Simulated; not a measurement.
# Sn4Ni4Y4, PBE: a self-consistent calculation at fixed positions

Program: an electronic-structure code (development build), plane waves with its own PAW datasets. The cell is strained, with displaced atoms. It was generated, and needn't be a real material.

## Input

Lengths are in Å, energies in eV and positions fractional. Keys for the starting density, mixing and convergence are left out.

```yaml
crystal:
  lattice:
    - [7.32347, 0.0006, -0.003146]
    - [0.000374, 4.565072, 0.000203]
    - [-0.003388, 0.000352, 7.889786]
  atoms:
    - { symbol: Sn, position: [0.296333, 0.238125, 0.404809] }
    - { symbol: Sn, position: [0.211132, 0.775939, 0.920312] }
    - { symbol: Sn, position: [0.831459, 0.230646, 0.086932] }
    - { symbol: Sn, position: [0.709159, 0.713358, 0.586793] }
    - { symbol: Ni, position: [0.212494, 0.237921, 0.075754] }
    - { symbol: Ni, position: [0.278456, 0.759417, 0.593377] }
    - { symbol: Ni, position: [0.681506, 0.278631, 0.416915] }
    - { symbol: Ni, position: [0.813138, 0.746922, 0.931998] }
    - { symbol: "Y", position: [0.003135, 0.222414, 0.698224] }
    - { symbol: "Y", position: [0.498373, 0.785834, 0.199671] }
    - { symbol: "Y", position: [0.536915, 0.229893, 0.778905] }
    - { symbol: "Y", position: [0.029766, 0.713739, 0.306397] }
kpoints:
  mp_grid: { grid: [3, 4, 3], shift: [0.0, 0.0, 0.5] }
magnetization:
  spin_polarized: false
scf:
  occupations: { method: fermi_dirac }
  lower_state_search: "off"
hamiltonian:
  pseudopotentials: { kind: paw }
  xc: pbe
basis:
  ecutwfc: 420
```

## Result

- Free energy: -62857.3402 eV per cell, -5238.1117 eV per atom (its zero depends on the PAW datasets)
- Energy extrapolated to zero smearing: -62857.2142 eV per cell
- Valence electrons: 172
- k-points at the start of the run: 19
- Spin: not polarised

Electrons near each atom are the smooth valence density's integral over a sphere (radii in Å: Sn 1.40, Ni 1.38, Y 1.40). The spheres may overlap, only waves up to 11 Å⁻¹ are summed, and the values aren't ionic charges.

| Atom | Electrons |
|---|---|
| Sn 1 | 12.44 |
| Sn 2 | 12.43 |
| Sn 3 | 12.37 |
| Sn 4 | 12.44 |
| Ni 5 | 17.58 |
| Ni 6 | 17.47 |
| Ni 7 | 17.53 |
| Ni 8 | 17.50 |
| Y 9 | 8.82 |
| Y 10 | 8.83 |
| Y 11 | 8.82 |
| Y 12 | 8.86 |

Long-wave Fourier components of the smooth valence density, as its integral over the cell times exp(-iG·r), in electrons:

| h k l | d, Å | Re | Im |
|---|---|---|---|
| 0 0 1 | 7.890 | 0.65 | -0.47 |
| 1 0 0 | 7.324 | 2.92 | -3.13 |
| 1 0 -1 | 5.370 | 22.4 | -2.18 |
| 1 0 1 | 5.365 | 18.6 | 0.97 |
| 0 1 0 | 4.565 | 2.66 | -0.27 |
| 0 1 1 | 3.951 | -17.2 | 3.22 |
| 0 1 -1 | 3.951 | 31.2 | -0.27 |
| 0 0 2 | 3.945 | 28.1 | -3.15 |
| 1 1 0 | 3.874 | 1.51 | -4.15 |
| 1 -1 0 | 3.874 | -1.94 | -11.3 |
| 2 0 0 | 3.662 | -52.5 | -3.38 |
| 1 1 -1 | 3.478 | -19.9 | -5.99 |
| 1 -1 -1 | 3.478 | 17.0 | 8.05 |
| 1 1 1 | 3.477 | -19.1 | 4.77 |

This state isn't known to be the ground state.
